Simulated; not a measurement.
# Cs2B2Au2Se6, r2SCAN: a self-consistent calculation at fixed positions

Program: an electronic-structure code (development build), plane waves with its own PAW datasets. The cell is a known structure type with other elements put in, at an estimated volume. It was generated, and needn't be a real material.

## Input

Lengths are in Å, energies in eV and positions fractional. Keys for the starting density, mixing and convergence are left out.

```yaml
crystal:
  lattice:
    - [4.022097, 0.0, 0.0]
    - [2.011048, -7.660259, 0.0]
    - [0.0, 0.0, -10.402734]
  atoms:
    - { symbol: Cs, position: [0.74208, 0.51584, 0.75] }
    - { symbol: Cs, position: [0.25792, 0.48416, 0.25] }
    - { symbol: B, position: [0.0, 0.0, 0.0] }
    - { symbol: B, position: [0.0, 0.0, 0.5] }
    - { symbol: Au, position: [0.46548, 0.06904, 0.75] }
    - { symbol: Au, position: [0.53452, 0.93096, 0.25] }
    - { symbol: Se, position: [0.38121, 0.23758, 0.94283] }
    - { symbol: Se, position: [0.61879, 0.76242, 0.44283] }
    - { symbol: Se, position: [0.61879, 0.76242, 0.05717] }
    - { symbol: Se, position: [0.38121, 0.23758, 0.55717] }
    - { symbol: Se, position: [0.05695, 0.8861, 0.75] }
    - { symbol: Se, position: [0.94305, 0.1139, 0.25] }
kpoints:
  mp_grid: { grid: [5, 3, 2], shift: [0.0, 0.0, 0.5] }
magnetization:
  spin_polarized: false
scf:
  occupations: { method: fermi_dirac }
  lower_state_search: "off"
hamiltonian:
  pseudopotentials: { kind: paw }
  xc: r2scan
basis:
  ecutwfc: 500
```

## Result

- Free energy: -70875.5060 eV per cell, -5906.2922 eV per atom (its zero depends on the PAW datasets)
- Energy extrapolated to zero smearing: -70875.3415 eV per cell
- Valence electrons: 158
- k-points at the start of the run: 8
- Spin: not polarised

Electrons near each atom are the smooth valence density's integral over a sphere (radii in Å: Cs 1.40, B 1.15, Au 1.40, Se 1.40). The spheres may overlap, only waves up to 11 Å⁻¹ are summed, and the values aren't ionic charges.

| Atom | Electrons |
|---|---|
| Cs 1 | 6.72 |
| Cs 2 | 6.72 |
| B 3 | 1.91 |
| B 4 | 1.91 |
| Au 5 | 18.10 |
| Au 6 | 18.10 |
| Se 7 | 14.95 |
| Se 8 | 14.95 |
| Se 9 | 14.95 |
| Se 10 | 14.95 |
| Se 11 | 15.05 |
| Se 12 | 15.05 |

Long-wave Fourier components of the smooth valence density, as its integral over the cell times exp(-iG·r), in electrons:

| h k l | d, Å | Re | Im |
|---|---|---|---|
| 0 1 0 | 7.660 | 49.5 | 0.00 |
| 0 1 1 | 6.168 | 14.1 | 0.00 |
| 0 1 -1 | 6.168 | -14.1 | 0.00 |
| 0 0 2 | 5.201 | -25.2 | 0.00 |
| 0 1 2 | 4.303 | -29.6 | 0.00 |
| 0 1 -2 | 4.303 | -29.6 | 0.00 |
| 1 1 0 | 3.890 | -37.9 | 0.00 |
| 1 0 0 | 3.890 | -37.9 | 0.00 |
| 0 2 0 | 3.830 | -16.0 | 0.00 |
| 1 1 1 | 3.644 | -17.6 | 0.00 |
| 1 1 -1 | 3.644 | 17.6 | 0.00 |
| 1 0 1 | 3.644 | 17.6 | 0.00 |
| 1 0 -1 | 3.644 | -17.6 | 0.00 |
| 0 2 1 | 3.594 | 0.76 | 0.00 |

This state isn't known to be the ground state.
